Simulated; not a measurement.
# BaF2Mn2, PBE with spin-orbit coupling: a self-consistent calculation at fixed positions

Program: an electronic-structure code (development build), plane waves with its own PAW datasets. The cell is a known structure type with other elements put in, at an estimated volume. It was generated, and needn't be a real material.

## Input

Lengths are in Å, energies in eV and positions fractional. Keys for the starting density, mixing and convergence are left out.

```yaml
crystal:
  lattice:
    - [0.0, 3.810664, 0.0]
    - [3.810664, 0.0, 0.0]
    - [1.905332, 1.905332, -6.164365]
  atoms:
    - { symbol: Ba, position: [0.0, 0.0, 0.0] }
    - { symbol: F, position: [0.357, 0.357, 0.286] }
    - { symbol: F, position: [0.643, 0.643, 0.714] }
    - { symbol: Mn, position: [0.75, 0.25, 0.5] }
    - { symbol: Mn, position: [0.25, 0.75, 0.5] }
kpoints:
  mp_grid: { grid: [5, 5, 3], shift: [0.5, 0.5, 0.5] }
magnetization:
  noncollinear: true
  spin_orbit: true
scf:
  occupations: { method: fermi_dirac }
hamiltonian:
  pseudopotentials: { kind: paw_fr }
  xc: pbe
basis:
  ecutwfc: 420
```

## Result

- Free energy: -15364.5980 eV per cell, -3072.9196 eV per atom (its zero depends on the PAW datasets)
- Energy extrapolated to zero smearing: -15364.3901 eV per cell
- Valence electrons: 54
- k-points at the start of the run: 24
- Spin: spinor wavefunctions, with every site's spin moment under 0.01 μB

Electrons near each atom are the smooth valence density's integral over a sphere (radii in Å: Ba 1.40, F 0.96, Mn 1.40). The spheres may overlap, only waves up to 11 Å⁻¹ are summed, and the values aren't ionic charges.

| Atom | Electrons |
|---|---|
| Ba 1 | 7.37 |
| F 2 | 6.64 |
| F 3 | 6.64 |
| Mn 4 | 14.19 |
| Mn 5 | 14.19 |

Long-wave Fourier components of the smooth valence density, as its integral over the cell times exp(-iG·r), in electrons:

| h k l | d, Å | Re | Im |
|---|---|---|---|
| 0 0 1 | 6.164 | -22.9 | 0.00 |
| 0 1 0 | 3.641 | -2.66 | 0.00 |
| 0 1 1 | 3.641 | -2.66 | 0.00 |
| 1 0 0 | 3.641 | -2.66 | 0.00 |
| 1 0 1 | 3.641 | -2.66 | 0.00 |
| 0 0 2 | 3.082 | 14.6 | 0.00 |
| 0 1 2 | 2.794 | 12.2 | 0.00 |
| 0 1 -1 | 2.794 | 12.2 | 0.00 |
| 1 0 2 | 2.794 | 12.2 | 0.00 |
| 1 0 -1 | 2.794 | 12.2 | 0.00 |
| 1 1 1 | 2.695 | -6.35 | 0.00 |
| 1 -1 0 | 2.695 | -6.35 | 0.00 |
| 1 1 0 | 2.469 | 18.3 | 0.00 |
| 1 1 2 | 2.469 | 18.3 | 0.00 |

A later search on this cell and these settings reached a state 587 meV per atom lower, so the state above isn't the ground state.
